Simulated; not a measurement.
# Lu2S4Na, a composed functional: a self-consistent calculation at fixed positions

Program: an electronic-structure code (development build), plane waves with its own PAW datasets. The cell is a crystal's, with a point defect. It was generated, and needn't be a real material.

## Input

Lengths are in Å, energies in eV and positions fractional. Keys for the starting density, mixing and convergence are left out.

```yaml
crystal:
  lattice:
    - [5.746712, 3.318476, -0.008119]
    - [-1.919307, 3.324947, 0.002941]
    - [1.906227, 1.106505, 6.465213]
  atoms:
    - { symbol: Lu, position: [0.047398, 0.015068, 0.967296] }
    - { symbol: Lu, position: [0.491881, 0.458205, 0.989418] }
    - { symbol: S, position: [0.281277, 0.522842, 0.756415] }
    - { symbol: S, position: [0.734563, 0.953694, 0.815208] }
    - { symbol: S, position: [0.238824, 0.985053, 0.257531] }
    - { symbol: S, position: [0.714622, 0.497044, 0.241216] }
    - { symbol: Na, position: [0.575158, 0.020574, 0.435058] }
kpoints:
  mp_grid: { grid: [3, 5, 3], shift: [0.0, 0.0, 0.5] }
magnetization:
  spin_polarized: false
scf:
  occupations: { method: fermi_dirac }
  lower_state_search: "off"
hamiltonian:
  pseudopotentials: { kind: paw }
  xc: { exchange: { rpw86: 0.13, slater: 0.87 }, correlation: lyp }
total_charge: 1
basis:
  ecutwfc: 420
```

## Result

- Free energy: -33826.1923 eV per cell, -4832.3132 eV per atom (its zero depends on the PAW datasets)
- Energy extrapolated to zero smearing: -33826.1010 eV per cell
- Valence electrons: 82
- k-points at the start of the run: 23
- Spin: not polarised

Electrons near each atom are the smooth valence density's integral over a sphere (radii in Å: Lu 1.40, S 1.32, Na 1.40). The spheres may overlap, only waves up to 11 Å⁻¹ are summed, and the values aren't ionic charges.

| Atom | Electrons |
|---|---|
| Lu 1 | 22.84 |
| Lu 2 | 23.06 |
| S 3 | 5.35 |
| S 4 | 5.26 |
| S 5 | 5.05 |
| S 6 | 5.17 |
| Na 7 | 8.56 |

Long-wave Fourier components of the smooth valence density, as its integral over the cell times exp(-iG·r), in electrons:

| h k l | d, Å | Re | Im |
|---|---|---|---|
| 0 0 1 | 6.468 | 39.2 | 2.42 |
| 1 0 0 | 6.284 | -10.5 | -4.05 |
| 1 0 1 | 5.471 | 7.83 | -3.52 |
| 1 0 -1 | 3.921 | 1.61 | -12.6 |
| 0 1 0 | 3.839 | 7.49 | -5.96 |
| 1 0 2 | 3.346 | -6.41 | -2.86 |
| 0 1 1 | 3.304 | -6.03 | -5.75 |
| 0 1 -1 | 3.299 | -4.58 | -4.62 |
| 1 -1 0 | 3.277 | 29.9 | -5.02 |
| 1 1 0 | 3.276 | 29.0 | 2.38 |
| 2 0 1 | 3.269 | 24.6 | -0.44 |
| 0 0 2 | 3.234 | 28.2 | 16.9 |
| 1 1 1 | 3.144 | 29.5 | 1.95 |
| 2 0 0 | 3.142 | 25.4 | -14.7 |

This state isn't known to be the ground state.
